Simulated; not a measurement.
# S8Lu4Cd2, r2SCAN: a self-consistent calculation at fixed positions

Program: an electronic-structure code (development build), plane waves with its own PAW datasets. The cell matches entry 1537166 of the Crystallography Open Database, at 1.042 times its volume per atom.

## Input

Lengths are in Å, energies in eV and positions fractional. Keys for the starting density, mixing and convergence are left out.

```yaml
crystal:
  lattice:
    - [0.0, 5.547598, 5.547598]
    - [5.547598, 0.0, 5.547598]
    - [5.547598, 5.547598, 0.0]
  atoms:
    - { symbol: S, position: [0.378, 0.378, 0.378] }
    - { symbol: S, position: [0.384, 0.872, 0.872] }
    - { symbol: S, position: [0.378, 0.378, 0.866] }
    - { symbol: S, position: [0.872, 0.384, 0.872] }
    - { symbol: S, position: [0.866, 0.378, 0.378] }
    - { symbol: S, position: [0.872, 0.872, 0.872] }
    - { symbol: S, position: [0.378, 0.866, 0.378] }
    - { symbol: S, position: [0.872, 0.872, 0.384] }
    - { symbol: Lu, position: [0.625, 0.625, 0.625] }
    - { symbol: Lu, position: [0.125, 0.625, 0.625] }
    - { symbol: Lu, position: [0.625, 0.625, 0.125] }
    - { symbol: Lu, position: [0.625, 0.125, 0.625] }
    - { symbol: Cd, position: [0.0, 0.0, 0.0] }
    - { symbol: Cd, position: [0.25, 0.25, 0.25] }
kpoints:
  mp_grid: { grid: [3, 3, 3], shift: [0.0, 0.0, 0.0] }
magnetization:
  spin_polarized: false
scf:
  occupations: { method: fermi_dirac, width: 0.0247 }
  lower_state_search: "off"
hamiltonian:
  pseudopotentials: { kind: paw }
  xc: r2scan
basis:
  ecutwfc: 500
```

## Result

- Free energy: -82783.9599 eV per cell, -5913.1400 eV per atom (its zero depends on the PAW datasets)
- Energy extrapolated to zero smearing: -82783.9599 eV per cell
- Valence electrons: 188
- k-points at the start of the run: 4
- Spin: not polarised

Electrons near each atom are the smooth valence density's integral over a sphere (radii in Å: S 1.32, Lu 1.40, Cd 1.40). The spheres may overlap, only waves up to 11 Å⁻¹ are summed, and the values aren't ionic charges.

| Atom | Electrons |
|---|---|
| S 1 | 5.44 |
| S 2 | 5.44 |
| S 3 | 5.44 |
| S 4 | 5.44 |
| S 5 | 5.44 |
| S 6 | 5.44 |
| S 7 | 5.44 |
| S 8 | 5.44 |
| Lu 9 | 22.75 |
| Lu 10 | 22.75 |
| Lu 11 | 22.75 |
| Lu 12 | 22.75 |
| Cd 13 | 18.80 |
| Cd 14 | 18.80 |

Long-wave Fourier components of the smooth valence density, as its integral over the cell times exp(-iG·r), in electrons:

| h k l | d, Å | Re | Im |
|---|---|---|---|
| 0 0 1 | 6.406 | -14.6 | 14.6 |
| 0 1 0 | 6.406 | -14.6 | 14.6 |
| 1 0 0 | 6.406 | -14.6 | 14.6 |
| 1 1 1 | 6.406 | -14.6 | -14.6 |
| 0 1 -1 | 3.923 | 30.9 | 0.00 |
| 1 0 -1 | 3.923 | 30.9 | 0.00 |
| 1 1 2 | 3.923 | 30.9 | 0.00 |
| 1 2 1 | 3.923 | 30.9 | 0.00 |
| 1 -1 0 | 3.923 | 30.9 | 0.00 |
| 2 1 1 | 3.923 | 30.9 | 0.00 |
| 0 1 2 | 3.345 | 39.8 | 39.8 |
| 0 2 1 | 3.345 | 39.8 | 39.8 |
| 1 0 2 | 3.345 | 39.8 | 39.8 |
| 1 2 2 | 3.345 | 39.8 | -39.8 |

This state isn't known to be the ground state.
